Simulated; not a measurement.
# Pr4Pb2Zn10, a composed functional +U: a self-consistent calculation at fixed positions

Program: an electronic-structure code (development build), plane waves with its own PAW datasets. The cell is strained, with displaced atoms. It was generated, and needn't be a real material.

## Input

Lengths are in Å, energies in eV and positions fractional. Keys for the starting density, mixing and convergence are left out.

```yaml
crystal:
  lattice:
    - [4.620048, -0.102212, 0.126367]
    - [2.500451, -8.198987, -0.107633]
    - [-0.258306, -0.187414, -9.349641]
  atoms:
    - { symbol: Pr, position: [0.726742, 0.409782, 0.753039] }
    - { symbol: Pr, position: [0.210369, 0.555074, 0.280505] }
    - { symbol: Pr, position: [0.008416, 0.029062, 0.995853] }
    - { symbol: Pr, position: [0.999066, 0.978212, 0.468405] }
    - { symbol: Pb, position: [0.430972, 0.140655, 0.763618] }
    - { symbol: Pb, position: [0.58748, 0.955249, 0.254978] }
    - { symbol: Zn, position: [0.200722, 0.653719, 0.873431] }
    - { symbol: Zn, position: [0.807841, 0.335151, 0.373956] }
    - { symbol: Zn, position: [0.862236, 0.367255, 0.11356] }
    - { symbol: Zn, position: [0.215116, 0.61034, 0.623185] }
    - { symbol: Zn, position: [0.34485, 0.323923, 0.960676] }
    - { symbol: Zn, position: [0.659641, 0.684454, 0.469945] }
    - { symbol: Zn, position: [0.675353, 0.653076, 0.02258] }
    - { symbol: Zn, position: [0.298524, 0.348616, 0.504184] }
    - { symbol: Zn, position: [0.613725, 0.784241, 0.752597] }
    - { symbol: Zn, position: [0.369206, 0.219382, 0.2529] }
kpoints:
  mp_grid: { grid: [4, 3, 2], shift: [0.5, 0.5, 0.5] }
magnetization:
  spin_polarized: false
scf:
  occupations: { method: cold, width: 0.1784 }
hamiltonian:
  pseudopotentials: { kind: paw }
  xc: { exchange: r2scan, correlation: pbe }
  hubbard:
    projectors: all-electron-ortho-atomic
    sites: [{ species: Pr, l: f, u_eff: 2.26 }]
basis:
  ecutwfc: 500
```

## Result

- Free energy: -84872.0960 eV per cell, -5304.5060 eV per atom (its zero depends on the PAW datasets)
- Energy extrapolated to zero smearing: -84872.0989 eV per cell
- Valence electrons: 200
- k-points at the start of the run: 12
- Spin: not polarised

Electrons near each atom are the smooth valence density's integral over a sphere (radii in Å: Pr 1.40, Pb 1.40, Zn 1.40). The spheres may overlap, only waves up to 11 Å⁻¹ are summed, and the values aren't ionic charges.

| Atom | Electrons |
|---|---|
| Pr 1 | 10.48 |
| Pr 2 | 10.47 |
| Pr 3 | 10.31 |
| Pr 4 | 10.40 |
| Pb 5 | 12.30 |
| Pb 6 | 12.50 |
| Zn 7 | 11.35 |
| Zn 8 | 11.42 |
| Zn 9 | 11.46 |
| Zn 10 | 11.47 |
| Zn 11 | 11.43 |
| Zn 12 | 11.18 |
| Zn 13 | 11.19 |
| Zn 14 | 11.49 |
| Zn 15 | 11.12 |
| Zn 16 | 11.82 |

Eigenvalues of the Hubbard occupation matrices (for one spin):

- Pr 1 4f: 0.01 0.02 0.02 0.02 0.03 0.03 0.98
- Pr 2 4f: 0.01 0.01 0.02 0.02 0.03 0.04 0.98
- Pr 3 4f: 0.01 0.01 0.01 0.02 0.03 0.04 0.99
- Pr 4 4f: 0.01 0.01 0.01 0.02 0.02 0.05 0.99

Long-wave Fourier components of the smooth valence density, as its integral over the cell times exp(-iG·r), in electrons:

| h k l | d, Å | Re | Im |
|---|---|---|---|
| 0 0 1 | 9.333 | -0.90 | -1.96 |
| 0 1 0 | 8.136 | -24.3 | -10.3 |
| 0 1 1 | 6.267 | -15.2 | -10.1 |
| 0 1 -1 | 6.007 | 18.9 | 1.48 |
| 0 0 2 | 4.666 | -1.81 | 16.1 |
| 1 1 0 | 4.492 | -15.9 | 6.57 |
| 1 0 0 | 4.382 | -18.1 | -2.73 |
| 0 1 2 | 4.125 | -8.35 | 9.63 |
| 1 1 -1 | 4.118 | 4.35 | -14.3 |
| 1 0 -1 | 4.070 | -9.55 | 10.9 |
| 0 2 0 | 4.068 | -13.5 | -2.16 |
| 1 1 1 | 3.981 | -6.05 | -0.54 |
| 0 1 -2 | 3.975 | -12.8 | 1.56 |
| 1 0 1 | 3.871 | 10.8 | -5.85 |

This state isn't known to be the ground state.
